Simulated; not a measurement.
# Rh3LiB, PBE: a self-consistent calculation at fixed positions

Program: an electronic-structure code (development build), plane waves with its own PAW datasets. The cell is a known structure type with other elements put in, then strained and with its atoms displaced. It was generated, and needn't be a real material.

## Input

Lengths are in Å, energies in eV and positions fractional. Keys for the starting density, mixing and convergence are left out.

```yaml
crystal:
  lattice:
    - [3.777501, 0.10276, -0.084373]
    - [0.10276, 3.879933, -0.024164]
    - [-0.084373, -0.024164, 3.831687]
  atoms:
    - { symbol: Rh, position: [0.963792, 0.516639, 0.502988] }
    - { symbol: Rh, position: [0.488823, 0.022251, 0.497205] }
    - { symbol: Rh, position: [0.525743, 0.504674, 0.993131] }
    - { symbol: Li, position: [0.04252, 0.029548, 0.997288] }
    - { symbol: B, position: [0.458475, 0.535874, 0.522591] }
kpoints:
  mp_grid: { grid: [5, 5, 5], shift: [0.0, 0.0, 0.0] }
magnetization:
  spin_polarized: false
scf:
  occupations: { method: fermi_dirac }
  lower_state_search: "off"
hamiltonian:
  pseudopotentials: { kind: paw }
  xc: pbe
basis:
  ecutwfc: 420
```

## Result

- Free energy: -19568.2644 eV per cell, -3913.6529 eV per atom (its zero depends on the PAW datasets)
- Energy extrapolated to zero smearing: -19568.2053 eV per cell
- Valence electrons: 57
- k-points at the start of the run: 63
- Spin: not polarised

Electrons near each atom are the smooth valence density's integral over a sphere (radii in Å: Rh 1.40, Li 1.40, B 1.15). The spheres may overlap, only waves up to 11 Å⁻¹ are summed, and the values aren't ionic charges.

| Atom | Electrons |
|---|---|
| Rh 1 | 17.00 |
| Rh 2 | 16.84 |
| Rh 3 | 16.93 |
| Li 4 | 3.28 |
| B 5 | 4.72 |

Long-wave Fourier components of the smooth valence density, as its integral over the cell times exp(-iG·r), in electrons:

| h k l | d, Å | Re | Im |
|---|---|---|---|
| 0 1 0 | 3.876 | -12.4 | -0.05 |
| 0 0 1 | 3.829 | -12.3 | 0.89 |
| 1 0 0 | 3.771 | -12.3 | 2.90 |
| 1 1 0 | 2.777 | -7.17 | -3.19 |
| 1 0 -1 | 2.748 | -6.52 | 0.12 |
| 0 1 -1 | 2.738 | -6.75 | 0.97 |
| 0 1 1 | 2.709 | -6.87 | -0.92 |
| 1 -1 0 | 2.633 | -6.06 | -5.90 |
| 1 0 1 | 2.630 | -6.39 | -0.36 |
| 1 1 -1 | 2.292 | 24.4 | -2.33 |
| 1 1 1 | 2.207 | 23.5 | -1.27 |
| 1 -1 -1 | 2.194 | 23.0 | 2.12 |
| 1 -1 1 | 2.147 | 22.4 | 2.97 |
| 0 2 0 | 1.938 | 20.4 | -4.20 |

This state isn't known to be the ground state.
